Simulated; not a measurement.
# Co4P4S4, PBE: a self-consistent calculation at fixed positions

Program: an electronic-structure code (development build), plane waves with its own PAW datasets. The cell is a known structure type with other elements put in, then strained and with its atoms displaced. It was generated, and needn't be a real material.

## Input

Lengths are in Å, energies in eV and positions fractional. Keys for the starting density, mixing and convergence are left out.

```yaml
crystal:
  lattice:
    - [5.378804, -0.027572, 0.060493]
    - [-0.027572, 5.431495, -0.095859]
    - [0.060493, -0.095859, 5.685269]
  atoms:
    - { symbol: Co, position: [0.98898, 0.005145, 0.008625] }
    - { symbol: Co, position: [0.004601, 0.997239, 0.513772] }
    - { symbol: Co, position: [0.523258, 0.004812, 0.510944] }
    - { symbol: Co, position: [0.485082, 0.993023, 0.009706] }
    - { symbol: P, position: [0.380908, 0.379004, 0.381552] }
    - { symbol: P, position: [0.621248, 0.615412, 0.887281] }
    - { symbol: P, position: [0.120249, 0.376363, 0.882406] }
    - { symbol: P, position: [0.877887, 0.621187, 0.390704] }
    - { symbol: S, position: [0.616179, 0.374825, 0.613932] }
    - { symbol: S, position: [0.378733, 0.626338, 0.103999] }
    - { symbol: S, position: [0.885505, 0.378461, 0.117751] }
    - { symbol: S, position: [0.11893, 0.619453, 0.612607] }
kpoints:
  mp_grid: { grid: [4, 4, 3], shift: [0.5, 0.5, 0.0] }
magnetization:
  spin_polarized: false
scf:
  occupations: { method: gaussian, width: 0.0143 }
  lower_state_search: "off"
hamiltonian:
  pseudopotentials: { kind: paw }
  xc: pbe
basis:
  ecutwfc: 420
```

## Result

- Free energy: -27120.0499 eV per cell, -2260.0042 eV per atom (its zero depends on the PAW datasets)
- Energy extrapolated to zero smearing: -27120.0490 eV per cell
- Valence electrons: 112
- k-points at the start of the run: 24
- Spin: not polarised

Electrons near each atom are the smooth valence density's integral over a sphere (radii in Å: Co 1.39, P 1.39, S 1.32). The spheres may overlap, only waves up to 11 Å⁻¹ are summed, and the values aren't ionic charges.

| Atom | Electrons |
|---|---|
| Co 1 | 16.62 |
| Co 2 | 16.58 |
| Co 3 | 16.63 |
| Co 4 | 16.64 |
| P 5 | 5.54 |
| P 6 | 5.87 |
| P 7 | 5.71 |
| P 8 | 5.79 |
| S 9 | 6.31 |
| S 10 | 6.30 |
| S 11 | 6.28 |
| S 12 | 6.20 |

Long-wave Fourier components of the smooth valence density, as its integral over the cell times exp(-iG·r), in electrons:

| h k l | d, Å | Re | Im |
|---|---|---|---|
| 0 0 1 | 5.682 | 0.10 | 0.78 |
| 0 1 0 | 5.429 | 37.9 | -0.17 |
| 1 0 0 | 5.378 | 0.23 | 1.29 |
| 0 1 -1 | 3.994 | 0.00 | 0.08 |
| 1 0 1 | 3.949 | -0.29 | -2.01 |
| 1 0 -1 | 3.864 | -0.18 | -2.43 |
| 0 1 1 | 3.860 | 0.00 | 0.92 |
| 1 -1 0 | 3.839 | -1.67 | 1.72 |
| 1 1 0 | 3.802 | 1.89 | 0.90 |
| 1 -1 1 | 3.241 | 1.01 | 8.13 |
| 1 1 -1 | 3.173 | 1.58 | -11.5 |
| 1 1 1 | 3.147 | -1.31 | -10.6 |
| 1 -1 -1 | 3.124 | -1.10 | 6.85 |
| 0 0 2 | 2.841 | 50.9 | -9.63 |

This state isn't known to be the ground state.
